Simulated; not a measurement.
# Cr2F6, PBE: a self-consistent calculation at fixed positions

Program: an electronic-structure code (development build), plane waves with its own PAW datasets. The cell is a known structure type with other elements put in, at an estimated volume. It was generated, and needn't be a real material.

## Input

Lengths are in Å, energies in eV and positions fractional. Keys for the starting density, mixing and convergence are left out.

```yaml
crystal:
  lattice:
    - [5.082744, 0.0, 0.0]
    - [-2.541372, 1.467259, 4.405435]
    - [-2.541372, -4.401786, 0.0]
  atoms:
    - { symbol: Cr, position: [0.0, 0.0, 0.0] }
    - { symbol: Cr, position: [0.0, 0.5, 0.5] }
    - { symbol: F, position: [0.9001, 0.75, 0.25] }
    - { symbol: F, position: [0.0999, 0.75, 0.8499] }
    - { symbol: F, position: [0.5, 0.75, 0.6501] }
    - { symbol: F, position: [0.0999, 0.25, 0.75] }
    - { symbol: F, position: [0.9001, 0.25, 0.1501] }
    - { symbol: F, position: [0.5, 0.25, 0.3499] }
kpoints:
  mp_grid: { grid: [5, 4, 4], shift: [0.5, 0.0, 0.0] }
magnetization:
  spin_polarized: false
scf:
  occupations: { method: methfessel_paxton, width: 0.2174 }
  lower_state_search: "off"
hamiltonian:
  pseudopotentials: { kind: paw }
  xc: pbe
basis:
  ecutwfc: 420
```

## Result

- Free energy: -11606.9416 eV per cell, -1450.8677 eV per atom (its zero depends on the PAW datasets)
- Energy extrapolated to zero smearing: -11606.9330 eV per cell
- Valence electrons: 70
- k-points at the start of the run: 42
- Spin: not polarised

Electrons near each atom are the smooth valence density's integral over a sphere (radii in Å: Cr 1.40, F 0.96). The spheres may overlap, only waves up to 11 Å⁻¹ are summed, and the values aren't ionic charges.

| Atom | Electrons |
|---|---|
| Cr 1 | 14.35 |
| Cr 2 | 14.35 |
| F 3 | 6.74 |
| F 4 | 6.74 |
| F 5 | 6.74 |
| F 6 | 6.74 |
| F 7 | 6.74 |
| F 8 | 6.74 |

Long-wave Fourier components of the smooth valence density, as its integral over the cell times exp(-iG·r), in electrons:

| h k l | d, Å | Re | Im |
|---|---|---|---|
| 0 1 -1 | 3.663 | 27.8 | 0.00 |
| 1 0 0 | 3.663 | 27.8 | 0.00 |
| 1 -1 -1 | 3.663 | 27.8 | 0.00 |
| 1 1 -1 | 2.643 | 10.7 | 0.00 |
| 1 -2 0 | 2.643 | 10.7 | 0.00 |
| 0 1 1 | 2.643 | 10.7 | 0.00 |
| 2 -1 -1 | 2.541 | 3.60 | 0.00 |
| 1 0 -2 | 2.541 | 3.60 | 0.00 |
| 1 -1 1 | 2.541 | 3.60 | 0.00 |
| 0 2 0 | 2.203 | -11.6 | 0.00 |
| 1 1 -2 | 2.201 | 18.6 | 0.00 |
| 1 -2 1 | 2.201 | -18.6 | 0.00 |
| 2 0 -1 | 2.201 | -18.6 | 0.00 |
| 2 -2 -1 | 2.201 | 18.6 | 0.00 |

This state isn't known to be the ground state.
